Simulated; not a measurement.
# DyO6H3C3, PBE: a self-consistent calculation at fixed positions

Program: an electronic-structure code (development build), plane waves with its own PAW datasets. The cell is a crystal's, with a point defect. It was generated, and needn't be a real material.

## Input

Lengths are in Å, energies in eV and positions fractional. Keys for the starting density, mixing and convergence are left out.

```yaml
crystal:
  lattice:
    - [5.098522, 2.95748, 1.225623]
    - [-5.147248, 2.969477, 1.390366]
    - [-0.013973, -5.928482, 1.311442]
  atoms:
    - { symbol: Dy, position: [0.063478, 0.079407, 0.065946] }
    - { symbol: O, position: [0.174162, 0.1719, 0.780755] }
    - { symbol: H, position: [0.775929, 0.168766, 0.170102] }
    - { symbol: O, position: [0.156128, 0.765147, 0.145864] }
    - { symbol: O, position: [0.477957, 0.471692, 0.729172] }
    - { symbol: O, position: [0.721397, 0.48291, 0.482676] }
    - { symbol: O, position: [0.467815, 0.734309, 0.482203] }
    - { symbol: C, position: [0.474437, 0.454525, 0.937125] }
    - { symbol: C, position: [0.908788, 0.451965, 0.453134] }
    - { symbol: C, position: [0.444124, 0.901869, 0.437132] }
    - { symbol: O, position: [0.687933, 0.675769, 0.190962] }
    - { symbol: H, position: [0.16569, 0.655081, 0.661169] }
    - { symbol: H, position: [0.687637, 0.215637, 0.701932] }
kpoints:
  mp_grid: { grid: [5, 5, 5], shift: [0.5, 0.5, 0.0] }
magnetization:
  spin_polarized: false
scf:
  occupations: { method: fermi_dirac }
  lower_state_search: "off"
hamiltonian:
  pseudopotentials: { kind: paw }
  xc: pbe
basis:
  ecutwfc: 420
```

## Result

- Free energy: -14797.0474 eV per cell, -1138.2344 eV per atom (its zero depends on the PAW datasets)
- Energy extrapolated to zero smearing: -14796.6383 eV per cell
- Valence electrons: 71
- k-points at the start of the run: 63
- Spin: not polarised

Electrons near each atom are the smooth valence density's integral over a sphere (radii in Å: Dy 1.40, O 0.95, H 0.66, C 1.06). The spheres may overlap, only waves up to 11 Å⁻¹ are summed, and the values aren't ionic charges.

| Atom | Electrons |
|---|---|
| Dy 1 | 17.84 |
| O 2 | 6.01 |
| H 3 | 0.70 |
| O 4 | 5.92 |
| O 5 | 5.94 |
| O 6 | 5.85 |
| O 7 | 6.07 |
| C 8 | 7.99 |
| C 9 | 4.70 |
| C 10 | 5.65 |
| O 11 | 6.68 |
| H 12 | 1.13 |
| H 13 | 0.82 |

Long-wave Fourier components of the smooth valence density, as its integral over the cell times exp(-iG·r), in electrons:

| h k l | d, Å | Re | Im |
|---|---|---|---|
| 0 1 -1 | 5.136 | 5.56 | -1.79 |
| 1 0 -1 | 5.125 | 14.4 | -2.71 |
| 1 -1 0 | 5.121 | 23.3 | -2.51 |
| 0 1 0 | 3.628 | 0.18 | 0.87 |
| 0 0 1 | 3.592 | 5.44 | -5.48 |
| 1 0 0 | 3.553 | 3.22 | -5.44 |
| 1 -1 -1 | 2.981 | 18.8 | -4.49 |
| 1 1 -2 | 2.964 | 6.94 | -2.91 |
| 1 -2 1 | 2.961 | -2.21 | 0.26 |
| 2 -1 -1 | 2.955 | -6.12 | 6.15 |
| 1 1 -1 | 2.942 | 15.1 | 2.28 |
| 1 -1 1 | 2.902 | 15.9 | 2.85 |
| 1 -2 0 | 2.591 | 5.44 | 15.5 |
| 0 2 -1 | 2.579 | 4.32 | -15.7 |

This state isn't known to be the ground state.
